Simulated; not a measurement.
# Bi4Ce2Au2, PBE: a self-consistent calculation at fixed positions

Program: an electronic-structure code (development build), plane waves with its own PAW datasets. The cell matches entry 1561798 of the Crystallography Open Database, at 0.981 times its volume per atom.

## Input

Lengths are in Å, energies in eV and positions fractional. Keys for the starting density, mixing and convergence are left out.

```yaml
crystal:
  lattice:
    - [4.58929707, 0.0, 0.0]
    - [0.0, 4.58929707, 0.0]
    - [0.0, 0.0, 9.85422133]
  atoms:
    - { symbol: Bi, position: [0.25, 0.25, 0.8189], spin: 0.0 }
    - { symbol: Bi, position: [0.75, 0.75, 0.1811], spin: 0.0 }
    - { symbol: Ce, position: [0.75, 0.75, 0.7615], spin: 1.0 }
    - { symbol: Ce, position: [0.25, 0.25, 0.2385], spin: -1.0 }
    - { symbol: Bi, position: [0.75, 0.25, 0.5], spin: 0.0 }
    - { symbol: Bi, position: [0.25, 0.75, 0.5], spin: 0.0 }
    - { symbol: Au, position: [0.75, 0.25, 0.0], spin: 0.0 }
    - { symbol: Au, position: [0.25, 0.75, 0.0], spin: 0.0 }
kpoints:
  mp_grid: { grid: [4, 4, 2], shift: [0.0, 0.0, 0.5] }
magnetization:
  spin_polarized: true
scf:
  occupations: { method: fermi_dirac }
hamiltonian:
  pseudopotentials: { kind: paw }
  xc: pbe
basis:
  ecutwfc: 420
```

## Result

- Free energy: -89040.5883 eV per cell, -11130.0735 eV per atom (its zero depends on the PAW datasets)
- Energy extrapolated to zero smearing: -89040.4097 eV per cell
- Valence electrons: 122
- k-points at the start of the run: 6
- Spin: collinear
- Total spin moment of the cell: about 0.0 μB

Electrons near each atom are the smooth valence density's integral over a sphere (radii in Å: Bi 1.40, Ce 1.40, Au 1.40). The spheres may overlap, only waves up to 11 Å⁻¹ are summed, and the values aren't ionic charges. The spin moments are the program's own, from other spheres that don't overlap.

| Atom | Electrons | Spin moment, μB |
|---|---|---|
| Bi 1 | 12.97 | -0.01 |
| Bi 2 | 12.97 | 0.01 |
| Ce 3 | 9.34 | 0.74 |
| Ce 4 | 9.34 | -0.74 |
| Bi 5 | 12.89 | 0.00 |
| Bi 6 | 12.89 | 0.00 |
| Au 7 | 17.91 | 0.00 |
| Au 8 | 17.91 | 0.00 |

Long-wave Fourier components of the smooth valence density, as the integral over the cell of the density times exp(-iG·r), in electrons:

| h k l | d, Å | Re | Im |
|---|---|---|---|
| 0 0 1 | 9.854 | 21.5 | 0.00 |
| 0 0 2 | 4.927 | 23.5 | 0.00 |
| 0 1 1 | 4.160 | 5.03 | 0.00 |
| 0 1 -1 | 4.160 | -5.03 | 0.00 |
| 1 0 1 | 4.160 | 5.03 | 0.00 |
| 1 0 -1 | 4.160 | -5.03 | 0.00 |
| 0 1 2 | 3.358 | 11.9 | 0.00 |
| 0 1 -2 | 3.358 | -11.9 | 0.00 |
| 1 0 2 | 3.358 | 11.9 | 0.00 |
| 1 0 -2 | 3.358 | -11.9 | 0.00 |
| 0 0 3 | 3.285 | -11.0 | 0.00 |
| 1 1 0 | 3.245 | 14.8 | 0.00 |
| 1 -1 0 | 3.245 | -14.8 | 0.00 |
| 1 1 1 | 3.082 | 0.26 | 0.00 |

This state isn't known to be the ground state. An open f shell has many self-consistent states, and a run often ends in a higher one.
